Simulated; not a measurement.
# KAlS2O8, PBE: a self-consistent calculation at fixed positions

Program: an electronic-structure code (development build), plane waves with its own PAW datasets. The cell is strained, with displaced atoms. It was generated, and needn't be a real material.

## Input

Lengths are in Å, energies in eV and positions fractional. Keys for the starting density, mixing and convergence are left out.

```yaml
crystal:
  lattice:
    - [4.758733, 0.149337, 0.089701]
    - [-2.250037, 4.019801, -0.163852]
    - [0.151726, -0.232424, 8.237214]
  atoms:
    - { symbol: K, position: [0.004069, 0.995525, 0.990428] }
    - { symbol: Al, position: [0.011607, 0.004147, 0.504719] }
    - { symbol: S, position: [0.331639, 0.685859, 0.21119] }
    - { symbol: S, position: [0.66415, 0.309019, 0.769213] }
    - { symbol: O, position: [0.340016, 0.655273, 0.017206] }
    - { symbol: O, position: [0.663258, 0.343706, 0.986967] }
    - { symbol: O, position: [0.306038, 0.330989, 0.311799] }
    - { symbol: O, position: [0.667251, 0.005264, 0.31298] }
    - { symbol: O, position: [0.017783, 0.677159, 0.307969] }
    - { symbol: O, position: [0.346964, 0.301253, 0.682234] }
    - { symbol: O, position: [0.976673, 0.660059, 0.681963] }
    - { symbol: O, position: [0.666002, 0.030111, 0.67459] }
kpoints:
  mp_grid: { grid: [4, 5, 3], shift: [0.5, 0.0, 0.5] }
magnetization:
  spin_polarized: false
scf:
  occupations: { method: fermi_dirac }
  lower_state_search: "off"
hamiltonian:
  pseudopotentials: { kind: paw }
  xc: pbe
basis:
  ecutwfc: 420
```

## Result

- Free energy: -8410.6030 eV per cell, -700.8836 eV per atom (its zero depends on the PAW datasets)
- Energy extrapolated to zero smearing: -8410.6011 eV per cell
- Valence electrons: 72
- k-points at the start of the run: 30
- Spin: not polarised

Electrons near each atom are the smooth valence density's integral over a sphere (radii in Å: K 1.40, Al 1.40, S 1.32, O 0.95). The spheres may overlap, only waves up to 11 Å⁻¹ are summed, and the values aren't ionic charges.

| Atom | Electrons |
|---|---|
| K 1 | 7.90 |
| Al 2 | 1.74 |
| S 3 | 6.78 |
| S 4 | 7.38 |
| O 5 | 5.67 |
| O 6 | 5.48 |
| O 7 | 5.52 |
| O 8 | 5.52 |
| O 9 | 5.67 |
| O 10 | 5.68 |
| O 11 | 5.57 |
| O 12 | 5.92 |

Long-wave Fourier components of the smooth valence density, as the integral over the cell of the density times exp(-iG·r), in electrons:

| h k l | d, Å | Re | Im |
|---|---|---|---|
| 0 0 1 | 8.222 | 5.34 | 0.03 |
| 1 0 0 | 4.225 | -1.21 | -0.24 |
| 0 0 2 | 4.111 | -10.1 | -1.52 |
| 0 1 0 | 4.083 | -0.08 | -1.48 |
| 1 -1 0 | 3.995 | -1.97 | -1.78 |
| 1 0 1 | 3.766 | -7.85 | -1.30 |
| 1 0 -1 | 3.751 | 7.28 | 0.11 |
| 0 1 -1 | 3.746 | -8.78 | 0.57 |
| 1 -1 1 | 3.685 | 9.34 | 0.69 |
| 0 1 1 | 3.574 | 6.02 | 1.84 |
| 1 -1 -1 | 3.508 | -6.93 | 0.06 |
| 0 1 -2 | 2.986 | -0.22 | 0.43 |
| 1 -1 2 | 2.959 | 5.27 | 2.33 |
| 1 0 2 | 2.954 | 0.72 | 1.80 |

This state isn't known to be the ground state.
